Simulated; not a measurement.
# SeGeSc3, a composed functional: a self-consistent calculation at fixed positions

Program: an electronic-structure code (development build), plane waves with its own PAW datasets. The cell is a known structure type with other elements put in, then strained and with its atoms displaced. It was generated, and needn't be a real material.

## Input

Lengths are in Å, energies in eV and positions fractional. Keys for the starting density, mixing and convergence are left out.

```yaml
crystal:
  lattice:
    - [4.889352, -0.092922, -0.066641]
    - [-0.092922, 4.870437, 0.029585]
    - [-0.066641, 0.029585, 4.966019]
  atoms:
    - { symbol: Se, position: [0.530331, 0.546931, 0.520961] }
    - { symbol: Ge, position: [0.982035, 0.030681, 0.996077] }
    - { symbol: Sc, position: [0.992481, 0.523045, 0.499278] }
    - { symbol: Sc, position: [0.514472, 0.010043, 0.510945] }
    - { symbol: Sc, position: [0.539088, 0.493139, 0.994006] }
kpoints:
  mp_grid: { grid: [4, 4, 4], shift: [0.0, 0.0, 0.5] }
magnetization:
  spin_polarized: false
scf:
  occupations: { method: gaussian, width: 0.0126 }
  lower_state_search: "off"
hamiltonian:
  pseudopotentials: { kind: paw }
  xc: { exchange: r2scan, correlation: pbe }
basis:
  ecutwfc: 500
```

## Result

- Free energy: -16203.1687 eV per cell, -3240.6337 eV per atom (its zero depends on the PAW datasets)
- Energy extrapolated to zero smearing: -16203.1684 eV per cell
- Valence electrons: 63
- k-points at the start of the run: 32
- Spin: not polarised

Electrons near each atom are the smooth valence density's integral over a sphere (radii in Å: Se 1.40, Ge 1.40, Sc 1.40). The spheres may overlap, only waves up to 11 Å⁻¹ are summed, and the values aren't ionic charges.

| Atom | Electrons |
|---|---|
| Se 1 | 15.86 |
| Ge 2 | 12.64 |
| Sc 3 | 9.65 |
| Sc 4 | 9.67 |
| Sc 5 | 9.58 |

Long-wave Fourier components of the smooth valence density, as its integral over the cell times exp(-iG·r), in electrons:

| h k l | d, Å | Re | Im |
|---|---|---|---|
| 0 0 1 | 4.964 | -10.2 | 2.99 |
| 1 0 0 | 4.885 | -9.76 | 7.27 |
| 0 1 0 | 4.868 | -9.73 | 1.97 |
| 1 0 -1 | 3.530 | 15.7 | 1.77 |
| 1 -1 0 | 3.515 | 14.7 | 1.20 |
| 0 1 1 | 3.495 | 14.2 | -7.38 |
| 0 1 -1 | 3.456 | 14.9 | -5.34 |
| 1 0 1 | 3.437 | 14.7 | -2.41 |
| 1 1 0 | 3.385 | 13.8 | -6.03 |
| 1 -1 -1 | 2.907 | 16.6 | -0.50 |
| 1 -1 1 | 2.833 | 15.9 | 2.41 |
| 1 1 -1 | 2.811 | 17.0 | 0.17 |
| 1 1 1 | 2.783 | 18.1 | 2.74 |
| 0 0 2 | 2.482 | 33.5 | -2.35 |

This state isn't known to be the ground state.
